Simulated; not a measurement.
# Ba2Si2Zn2N, r2SCAN: a self-consistent calculation at fixed positions

Program: an electronic-structure code (development build), plane waves with its own PAW datasets. The cell is a crystal's, with a point defect. It was generated, and needn't be a real material.

## Input

Lengths are in Å, energies in eV and positions fractional. Keys for the starting density, mixing and convergence are left out.

```yaml
crystal:
  lattice:
    - [2.191479, 3.8623, 0.032774]
    - [-2.127046, 3.825099, -0.006461]
    - [0.086598, 0.033531, 9.731428]
  atoms:
    - { symbol: Ba, position: [0.016818, 0.993448, 0.00218] }
    - { symbol: Ba, position: [0.004409, 0.022652, 0.49028] }
    - { symbol: Si, position: [0.314491, 0.352192, 0.25996] }
    - { symbol: Si, position: [0.670456, 0.663653, 0.75896] }
    - { symbol: Zn, position: [0.34173, 0.31772, 0.750076] }
    - { symbol: Zn, position: [0.652113, 0.670385, 0.250785] }
    - { symbol: "N", position: [0.997413, 0.493456, 0.365331] }
kpoints:
  mp_grid: { grid: [5, 5, 2], shift: [0.5, 0.5, 0.0] }
magnetization:
  spin_polarized: false
scf:
  occupations: { method: fermi_dirac }
  lower_state_search: "off"
hamiltonian:
  pseudopotentials: { kind: paw }
  xc: r2scan
total_charge: 2
basis:
  ecutwfc: 500
```

## Result

- Free energy: -20261.5229 eV per cell, -2894.5033 eV per atom (its zero depends on the PAW datasets)
- Energy extrapolated to zero smearing: -20261.4384 eV per cell
- Valence electrons: 55
- k-points at the start of the run: 26
- Spin: not polarised

Electrons near each atom are the smooth valence density's integral over a sphere (radii in Å: Ba 1.40, Si 1.40, Zn 1.40, N 1.02). The spheres may overlap, only waves up to 11 Å⁻¹ are summed, and the values aren't ionic charges.

| Atom | Electrons |
|---|---|
| Ba 1 | 7.26 |
| Ba 2 | 7.37 |
| Si 3 | 4.26 |
| Si 4 | 3.01 |
| Zn 5 | 11.17 |
| Zn 6 | 11.89 |
| N 7 | 5.22 |

Long-wave Fourier components of the smooth valence density, as its integral over the cell times exp(-iG·r), in electrons:

| h k l | d, Å | Re | Im |
|---|---|---|---|
| 0 0 1 | 9.730 | -3.31 | -4.19 |
| 0 0 2 | 4.865 | -13.5 | 5.69 |
| 1 1 0 | 3.843 | -5.28 | -2.04 |
| 1 0 0 | 3.792 | 1.70 | -0.83 |
| 0 1 0 | 3.737 | -4.67 | -0.73 |
| 1 1 1 | 3.583 | -10.8 | 2.12 |
| 1 1 -1 | 3.566 | 16.1 | -1.13 |
| 1 0 1 | 3.556 | 9.50 | -3.31 |
| 1 0 -1 | 3.510 | -15.1 | 2.73 |
| 0 1 -1 | 3.503 | -11.0 | -2.25 |
| 0 1 1 | 3.475 | 16.2 | 4.25 |
| 0 0 3 | 3.243 | 3.10 | -3.04 |
| 1 1 2 | 3.026 | 16.9 | -3.73 |
| 1 0 2 | 3.019 | 16.9 | 3.68 |

This state isn't known to be the ground state.
